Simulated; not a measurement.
# AgCrSe2, RPBE +U with spin-orbit coupling: a self-consistent calculation at fixed positions

Program: an electronic-structure code (development build), plane waves with its own PAW datasets. The cell is a known structure type with other elements put in, at an estimated volume. It was generated, and needn't be a real material.

## Input

Lengths are in Å, energies in eV and positions fractional. Keys for the starting density, mixing and convergence are left out.

```yaml
crystal:
  lattice:
    - [1.801475, 3.12024, 0.0]
    - [-1.801475, 3.12024, 0.0]
    - [0.0, -2.08016, 7.033038]
  atoms:
    - { symbol: Ag, position: [0.156, 0.156, 0.468] }
    - { symbol: Cr, position: [0.0, 0.0, 0.0], spin: 3, spin_axis: [0.5, 0.86602, 0.0] }
    - { symbol: Se, position: [0.2713, 0.2713, 0.8139] }
    - { symbol: Se, position: [0.7341, 0.7341, 0.2023] }
kpoints:
  mp_grid: { grid: [6, 6, 3], shift: [0.0, 0.0, 0.0] }
magnetization:
  noncollinear: true
  spin_orbit: true
scf:
  occupations: { method: fermi_dirac }
hamiltonian:
  pseudopotentials: { kind: paw_fr }
  xc: rpbe
  hubbard:
    projectors: all-electron-ortho-atomic
    sites: [{ species: Cr, l: d, u_eff: 1.35 }]
basis:
  ecutwfc: 420
```

## Result

- Free energy: -21934.2969 eV per cell, -5483.5742 eV per atom (its zero depends on the PAW datasets)
- Energy extrapolated to zero smearing: -21934.2935 eV per cell
- Valence electrons: 65
- k-points at the start of the run: 108
- Spin: spinor wavefunctions
- Total spin moment of the cell: about (1.5, 2.6, 0.0) μB

Electrons near each atom are the smooth valence density's integral over a sphere (radii in Å: Ag 1.40, Cr 1.40, Se 1.40). The spheres may overlap, only waves up to 11 Å⁻¹ are summed, and the values aren't ionic charges. The spin moments are the program's own, under a smooth weight round each atom that overlaps its neighbours', so an atom can show some of a neighbour's spin and they needn't add up to the total.

| Atom | Electrons | Spin moment (x, y, z), μB |
|---|---|---|
| Ag 1 | 18.01 | 0.00, -0.01, 0.00 |
| Cr 2 | 13.46 | 1.38, 2.39, 0.00 |
| Se 3 | 15.28 | -0.02, -0.03, 0.00 |
| Se 4 | 15.20 | -0.01, -0.01, 0.00 |

Eigenvalues of the Hubbard occupation matrices (spin and orbital together):

- Cr 2 3d: 0.07 0.08 0.08 0.30 0.30 0.54 0.54 0.98 0.98 0.98

Long-wave Fourier components of the smooth valence density, as its integral over the cell times exp(-iG·r), in electrons:

| h k l | d, Å | Re | Im |
|---|---|---|---|
| 0 0 1 | 7.033 | 5.83 | -3.98 |
| 0 0 2 | 3.517 | 4.95 | 7.31 |
| 0 1 0 | 3.087 | 14.1 | -10.7 |
| 1 0 0 | 3.087 | 14.1 | -10.7 |
| 1 1 -1 | 3.087 | 14.1 | 10.7 |
| 0 1 -1 | 2.992 | -16.6 | 10.9 |
| 1 0 -1 | 2.992 | -16.6 | 10.9 |
| 1 1 0 | 2.992 | -16.6 | -10.9 |
| 0 1 1 | 2.686 | 18.4 | 6.94 |
| 1 0 1 | 2.686 | 18.4 | 6.94 |
| 1 1 -2 | 2.686 | 18.4 | -6.94 |
| 0 1 -2 | 2.509 | -0.26 | -11.6 |
| 1 0 -2 | 2.509 | -0.26 | -11.6 |
| 1 1 1 | 2.509 | -0.26 | 11.6 |

This state isn't known to be the ground state.
